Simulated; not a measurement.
# F2Ba2O2Pd, PBEsol with spin-orbit coupling: a self-consistent calculation at fixed positions

Program: an electronic-structure code (development build), plane waves with its own PAW datasets. The cell matches entry 7117865 of the Crystallography Open Database, at 1.044 times its volume per atom.

## Input

Lengths are in Å, energies in eV and positions fractional. Keys for the starting density, mixing and convergence are left out.

```yaml
crystal:
  lattice:
    - [0.0, 4.199805, 0.0]
    - [4.199805, 0.0, 0.0]
    - [2.099903, 2.099903, -7.124745]
  atoms:
    - { symbol: F, position: [0.75, 0.25, 0.5] }
    - { symbol: F, position: [0.25, 0.75, 0.5] }
    - { symbol: Ba, position: [0.3652, 0.3652, 0.2696] }
    - { symbol: Ba, position: [0.6348, 0.6348, 0.7304] }
    - { symbol: O, position: [0.5, 0.0, 0.0] }
    - { symbol: O, position: [0.0, 0.5, 0.0] }
    - { symbol: Pd, position: [0.0, 0.0, 0.0], spin: 1, spin_axis: [0.27205, 0.27205, -0.92303] }
kpoints:
  mp_grid: { grid: [5, 5, 3], shift: [0.5, 0.5, 0.5] }
magnetization:
  noncollinear: true
  spin_orbit: true
scf:
  occupations: { method: fermi_dirac }
hamiltonian:
  pseudopotentials: { kind: paw_fr }
  xc: pbesol
basis:
  ecutwfc: 420
```

## Result

- Free energy: -21373.0634 eV per cell, -3053.2948 eV per atom (its zero depends on the PAW datasets)
- Energy extrapolated to zero smearing: -21373.0252 eV per cell
- Valence electrons: 64
- k-points at the start of the run: 24
- Spin: spinor wavefunctions, with every site's spin moment under 0.01 μB

Electrons near each atom are the smooth valence density's integral over a sphere (radii in Å: F 0.96, Ba 1.40, O 0.95, Pd 1.40). The spheres may overlap, only waves up to 11 Å⁻¹ are summed, and the values aren't ionic charges.

| Atom | Electrons |
|---|---|
| F 1 | 6.69 |
| F 2 | 6.69 |
| Ba 3 | 7.38 |
| Ba 4 | 7.38 |
| O 5 | 5.57 |
| O 6 | 5.57 |
| Pd 7 | 17.30 |

Long-wave Fourier components of the smooth valence density, as its integral over the cell times exp(-iG·r), in electrons:

| h k l | d, Å | Re | Im |
|---|---|---|---|
| 0 0 1 | 7.125 | 12.5 | 0.00 |
| 0 1 1 | 4.029 | 6.78 | 0.00 |
| 1 0 1 | 4.029 | 6.78 | 0.00 |
| 0 1 0 | 4.029 | 6.78 | 0.00 |
| 1 0 0 | 4.029 | 6.78 | 0.00 |
| 0 0 2 | 3.562 | 26.0 | 0.00 |
| 0 1 2 | 3.146 | 18.2 | 0.00 |
| 1 0 2 | 3.146 | 18.2 | 0.00 |
| 0 1 -1 | 3.146 | 18.2 | 0.00 |
| 1 0 -1 | 3.146 | 18.2 | 0.00 |
| 1 -1 0 | 2.970 | -1.65 | 0.00 |
| 1 1 1 | 2.970 | -1.65 | 0.00 |
| 1 1 2 | 2.741 | 12.1 | 0.00 |
| 1 -1 1 | 2.741 | 12.1 | 0.00 |

This state isn't known to be the ground state.
